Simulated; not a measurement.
# F6FeNb, r2SCAN +U: a self-consistent calculation at fixed positions

Program: an electronic-structure code (development build), plane waves with its own PAW datasets. The cell matches entry 1000244 of the Crystallography Open Database, at 0.974 times its volume per atom.

## Input

Lengths are in Å, energies in eV and positions fractional. Keys for the starting density, mixing and convergence are left out.

```yaml
crystal:
  lattice:
    - [2.67303396, 1.54327548, 4.67315633]
    - [-2.67303396, 1.54327548, 4.67315633]
    - [0.0, -3.08655096, 4.67315633]
  atoms:
    - { symbol: F, position: [0.3557, 0.1713, 0.7379] }
    - { symbol: F, position: [0.7379, 0.3557, 0.1713] }
    - { symbol: F, position: [0.1713, 0.7379, 0.3557] }
    - { symbol: F, position: [0.6443, 0.8287, 0.2621] }
    - { symbol: F, position: [0.2621, 0.6443, 0.8287] }
    - { symbol: F, position: [0.8287, 0.2621, 0.6443] }
    - { symbol: Fe, position: [0.0, 0.0, 0.0], spin: 4.0 }
    - { symbol: Nb, position: [0.5, 0.5, 0.5], spin: 1.0 }
kpoints:
  mp_grid: { grid: [4, 4, 4], shift: [0.0, 0.0, 0.0] }
magnetization:
  spin_polarized: true
scf:
  occupations: { method: cold, width: 0.0265 }
hamiltonian:
  pseudopotentials: { kind: paw }
  xc: r2scan
  hubbard:
    projectors: all-electron-ortho-atomic
    sites:
      - { species: Fe, l: d, u_eff: 1.51 }
      - { species: Nb, l: d, u_eff: 0.59 }
total_charge: -2
basis:
  ecutwfc: 500
```

## Result

- Free energy: -13896.7370 eV per cell, -1737.0921 eV per atom (its zero depends on the PAW datasets)
- Energy extrapolated to zero smearing: -13896.7371 eV per cell
- Valence electrons: 73
- k-points at the start of the run: 36 (the crystal's symmetry wasn't imposed)
- Spin: collinear
- Total spin moment of the cell: about 1.0 μB

Electrons near each atom are the smooth valence density's integral over a sphere (radii in Å: F 0.96, Fe 1.40, Nb 1.40). The spheres may overlap, only waves up to 11 Å⁻¹ are summed, and the values aren't ionic charges. The spin moments are the program's own, from other spheres that don't overlap.

| Atom | Electrons | Spin moment, μB |
|---|---|---|
| F 1 | 6.87 | -0.03 |
| F 2 | 6.87 | -0.01 |
| F 3 | 6.87 | -0.03 |
| F 4 | 6.87 | -0.03 |
| F 5 | 6.87 | -0.01 |
| F 6 | 6.87 | -0.03 |
| Fe 7 | 15.71 | 2.68 |
| Nb 8 | 13.09 | -0.85 |

Long-wave Fourier components of the smooth valence density, as its integral over the cell times exp(-iG·r), in electrons:

| h k l | d, Å | Re | Im |
|---|---|---|---|
| 1 1 1 | 4.673 | 0.51 | 0.00 |
| 0 1 0 | 4.396 | 1.54 | 0.00 |
| 1 0 0 | 4.396 | 1.46 | 0.00 |
| 0 0 1 | 4.396 | 1.49 | 0.00 |
| 0 1 1 | 3.863 | 29.9 | 0.00 |
| 1 0 1 | 3.863 | 29.9 | 0.00 |
| 1 1 0 | 3.863 | 29.9 | 0.00 |
| 1 2 1 | 2.795 | 10.7 | 0.00 |
| 2 1 1 | 2.795 | 10.7 | 0.00 |
| 1 1 2 | 2.795 | 10.7 | 0.00 |
| 1 -1 0 | 2.673 | 3.90 | 0.00 |
| 0 1 -1 | 2.673 | 3.85 | 0.00 |
| 1 0 -1 | 2.673 | 3.85 | 0.00 |
| 1 2 2 | 2.398 | 5.58 | 0.00 |

This state isn't known to be the ground state.
